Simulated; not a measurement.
# Sb4Be4Na4, PBE: a self-consistent calculation at fixed positions

Program: an electronic-structure code (development build), plane waves with its own PAW datasets. The cell is strained, with displaced atoms. It was generated, and needn't be a real material.

## Input

Lengths are in Å, energies in eV and positions fractional. Keys for the starting density, mixing and convergence are left out.

```yaml
crystal:
  lattice:
    - [6.120887, 3.533884, -0.000925]
    - [-2.040245, 3.533797, 0.000727]
    - [-0.001857, 0.000816, 9.176112]
  atoms:
    - { symbol: Sb, position: [0.148761, 0.484083, 0.241943] }
    - { symbol: Sb, position: [0.666563, 0.00182, 0.239318] }
    - { symbol: Sb, position: [0.318684, 0.003867, 0.74001] }
    - { symbol: Sb, position: [0.8395, 0.508745, 0.74914] }
    - { symbol: Be, position: [0.150828, 0.539579, 0.734904] }
    - { symbol: Be, position: [0.650385, 0.964265, 0.747989] }
    - { symbol: Be, position: [0.342999, 0.029694, 0.244728] }
    - { symbol: Be, position: [0.848268, 0.494751, 0.246243] }
    - { symbol: Na, position: [0.983214, 0.976832, 0.005081] }
    - { symbol: Na, position: [0.501796, 0.493072, 0.002484] }
    - { symbol: Na, position: [0.996609, 0.0056, 0.491571] }
    - { symbol: Na, position: [0.514009, 0.525789, 0.490821] }
kpoints:
  mp_grid: { grid: [3, 5, 2], shift: [0.0, 0.5, 0.0] }
magnetization:
  spin_polarized: false
scf:
  occupations: { method: fermi_dirac, width: 0.0209 }
  lower_state_search: "off"
hamiltonian:
  pseudopotentials: { kind: paw }
  xc: pbe
basis:
  ecutwfc: 420
```

## Result

- Free energy: -32255.8842 eV per cell, -2687.9903 eV per atom (its zero depends on the PAW datasets)
- Energy extrapolated to zero smearing: -32255.8842 eV per cell
- Valence electrons: 104
- k-points at the start of the run: 16
- Spin: not polarised

Electrons near each atom are the smooth valence density's integral over a sphere (radii in Å: Sb 1.40, Be 1.31, Na 1.40). The spheres may overlap, only waves up to 11 Å⁻¹ are summed, and the values aren't ionic charges.

| Atom | Electrons |
|---|---|
| Sb 1 | 13.42 |
| Sb 2 | 13.37 |
| Sb 3 | 13.36 |
| Sb 4 | 13.38 |
| Be 5 | 2.10 |
| Be 6 | 1.87 |
| Be 7 | 1.89 |
| Be 8 | 2.12 |
| Na 9 | 8.27 |
| Na 10 | 8.24 |
| Na 11 | 8.26 |
| Na 12 | 8.24 |

Long-wave Fourier components of the smooth valence density, as the integral over the cell of the density times exp(-iG·r), in electrons:

| h k l | d, Å | Re | Im |
|---|---|---|---|
| 0 0 1 | 9.176 | 0.63 | -1.30 |
| 1 0 0 | 7.068 | 2.85 | 1.83 |
| 1 0 -1 | 5.600 | -1.48 | 0.90 |
| 1 0 1 | 5.599 | 1.70 | 1.16 |
| 0 0 2 | 4.588 | -21.1 | -3.80 |
| 0 1 0 | 4.080 | 0.04 | 1.07 |
| 1 0 -2 | 3.849 | -1.40 | 1.40 |
| 1 0 2 | 3.848 | -3.24 | 1.82 |
| 0 1 1 | 3.729 | -2.57 | -0.37 |
| 0 1 -1 | 3.728 | 1.54 | -0.15 |
| 2 0 0 | 3.534 | 7.89 | -1.28 |
| 1 -1 0 | 3.534 | 7.17 | -0.61 |
| 1 1 0 | 3.534 | 3.81 | -0.86 |
| 1 -1 -1 | 3.298 | -31.8 | -0.21 |

This state isn't known to be the ground state.
